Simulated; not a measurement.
# O8Ag2La2Ni2, r2SCAN: a self-consistent calculation at fixed positions

Program: an electronic-structure code (development build), plane waves with its own PAW datasets. The cell is a known structure type with other elements put in, then strained and with its atoms displaced. It was generated, and needn't be a real material.

## Input

Lengths are in Å, energies in eV and positions fractional. Keys for the starting density, mixing and convergence are left out.

```yaml
crystal:
  lattice:
    - [3.814681, -0.021329, 0.032655]
    - [-0.021329, 3.714628, 0.018807]
    - [0.115689, 0.066629, 13.242744]
  atoms:
    - { symbol: O, position: [0.998067, 0.99733, 0.240502] }
    - { symbol: O, position: [0.508924, 0.498474, 0.239825] }
    - { symbol: O, position: [0.497147, 0.49291, 0.756993] }
    - { symbol: O, position: [0.995078, 0.001275, 0.760548] }
    - { symbol: Ag, position: [0.008159, 0.504699, 0.581275] }
    - { symbol: Ag, position: [0.494576, 0.998395, 0.417559] }
    - { symbol: La, position: [0.000309, 0.512689, 0.89149] }
    - { symbol: La, position: [0.501317, 0.001796, 0.109835] }
    - { symbol: Ni, position: [0.986959, 0.498544, 0.279347], spin: 2.0 }
    - { symbol: Ni, position: [0.490223, 0.994826, 0.722674], spin: 2.0 }
    - { symbol: O, position: [0.005438, 0.489402, 0.078975] }
    - { symbol: O, position: [0.506604, 0.005458, 0.921395] }
    - { symbol: O, position: [0.002655, 0.494449, 0.404114] }
    - { symbol: O, position: [0.497797, 0.994323, 0.595998] }
kpoints:
  mp_grid: { grid: [5, 5, 2], shift: [0.5, 0.0, 0.0] }
magnetization:
  spin_polarized: true
scf:
  occupations: { method: fermi_dirac }
hamiltonian:
  pseudopotentials: { kind: paw }
  xc: r2scan
basis:
  ecutwfc: 500
```

## Result

- Free energy: -43977.2154 eV per cell, -3141.2297 eV per atom (its zero depends on the PAW datasets)
- Energy extrapolated to zero smearing: -43977.1390 eV per cell
- Valence electrons: 144
- k-points at the start of the run: 26
- Spin: collinear
- Total spin moment of the cell: about 0.3 μB

Electrons near each atom are the smooth valence density's integral over a sphere (radii in Å: O 0.95, Ag 1.40, La 1.40, Ni 1.38). The spheres may overlap, only waves up to 11 Å⁻¹ are summed, and the values aren't ionic charges. The spin moments are the program's own, from other spheres that don't overlap.

| Atom | Electrons | Spin moment, μB |
|---|---|---|
| O 1 | 5.65 | -0.03 |
| O 2 | 5.64 | -0.03 |
| O 3 | 5.65 | -0.04 |
| O 4 | 5.63 | -0.03 |
| Ag 5 | 17.74 | -0.05 |
| Ag 6 | 17.75 | -0.04 |
| La 7 | 8.13 | 0.00 |
| La 8 | 8.14 | 0.00 |
| Ni 9 | 18.73 | 0.38 |
| Ni 10 | 18.67 | 0.35 |
| O 11 | 5.63 | -0.01 |
| O 12 | 5.63 | -0.01 |
| O 13 | 5.64 | -0.11 |
| O 14 | 5.61 | -0.13 |

Long-wave Fourier components of the smooth valence density, as its integral over the cell times exp(-iG·r), in electrons:

| h k l | d, Å | Re | Im |
|---|---|---|---|
| 0 0 1 | 13.241 | -20.5 | -0.15 |
| 0 0 2 | 6.620 | -22.4 | 0.32 |
| 0 0 3 | 4.414 | 8.36 | -0.27 |
| 1 0 0 | 3.814 | -0.03 | -0.61 |
| 0 1 0 | 3.714 | 0.03 | 0.54 |
| 1 0 1 | 3.682 | 2.18 | -16.8 |
| 1 0 -1 | 3.648 | -2.38 | 19.2 |
| 0 1 1 | 3.586 | -0.69 | 17.3 |
| 0 1 -1 | 3.567 | 1.31 | -18.8 |
| 1 0 2 | 3.330 | -0.73 | -4.43 |
| 0 0 4 | 3.310 | 7.48 | -0.31 |
| 1 0 -2 | 3.280 | 1.49 | 1.96 |
| 0 1 2 | 3.254 | -0.10 | 3.72 |
| 0 1 -2 | 3.225 | -0.53 | -3.80 |

This state isn't known to be the ground state.
